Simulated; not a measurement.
# SiCl3, PBE: a self-consistent calculation at fixed positions

Program: an electronic-structure code (development build), plane waves with its own PAW datasets. The cell is a known structure type with other elements put in, then strained and with its atoms displaced. It was generated, and needn't be a real material.

## Input

Lengths are in Å, energies in eV and positions fractional. Keys for the starting density, mixing and convergence are left out.

```yaml
crystal:
  lattice:
    - [4.413681, 0.022696, -0.042089]
    - [0.022696, 4.491735, -0.025865]
    - [-0.042089, -0.025865, 4.526869]
  atoms:
    - { symbol: Si, position: [0.007062, 0.008781, 0.979499] }
    - { symbol: Cl, position: [0.037753, 0.478777, 0.517733] }
    - { symbol: Cl, position: [0.532029, 0.027836, 0.499388] }
    - { symbol: Cl, position: [0.516377, 0.467705, 0.002265] }
kpoints:
  mp_grid: { grid: [4, 4, 4], shift: [0.5, 0.0, 0.0] }
magnetization:
  spin_polarized: false
scf:
  occupations: { method: fermi_dirac }
  lower_state_search: "off"
hamiltonian:
  pseudopotentials: { kind: paw }
  xc: pbe
basis:
  ecutwfc: 420
```

## Result

- Free energy: -3872.8887 eV per cell, -968.2222 eV per atom (its zero depends on the PAW datasets)
- Energy extrapolated to zero smearing: -3872.8065 eV per cell
- Valence electrons: 25
- k-points at the start of the run: 32
- Spin: not polarised

Electrons near each atom are the smooth valence density's integral over a sphere (radii in Å: Si 1.40, Cl 1.28). The spheres may overlap, only waves up to 11 Å⁻¹ are summed, and the values aren't ionic charges.

| Atom | Electrons |
|---|---|
| Si 1 | 2.28 |
| Cl 2 | 6.03 |
| Cl 3 | 6.04 |
| Cl 4 | 6.05 |

Long-wave Fourier components of the smooth valence density, as its integral over the cell times exp(-iG·r), in electrons:

| h k l | d, Å | Re | Im |
|---|---|---|---|
| 0 0 1 | 4.526 | -3.26 | 0.74 |
| 0 1 0 | 4.491 | -3.21 | -2.71 |
| 1 0 0 | 4.413 | -3.28 | 0.28 |
| 0 1 -1 | 3.206 | -2.78 | 0.57 |
| 1 0 -1 | 3.190 | -2.82 | -0.15 |
| 0 1 1 | 3.170 | -2.66 | 0.06 |
| 1 1 0 | 3.164 | -2.50 | 2.01 |
| 1 -1 0 | 3.132 | -2.67 | 0.35 |
| 1 0 1 | 3.131 | -2.59 | 1.05 |
| 1 1 -1 | 2.619 | 8.59 | -0.78 |
| 1 -1 -1 | 2.582 | 8.36 | -1.62 |
| 1 -1 1 | 2.569 | 8.05 | -2.12 |
| 1 1 1 | 2.567 | 8.22 | -1.30 |
| 0 0 2 | 2.263 | 6.16 | -0.44 |

This state isn't known to be the ground state.
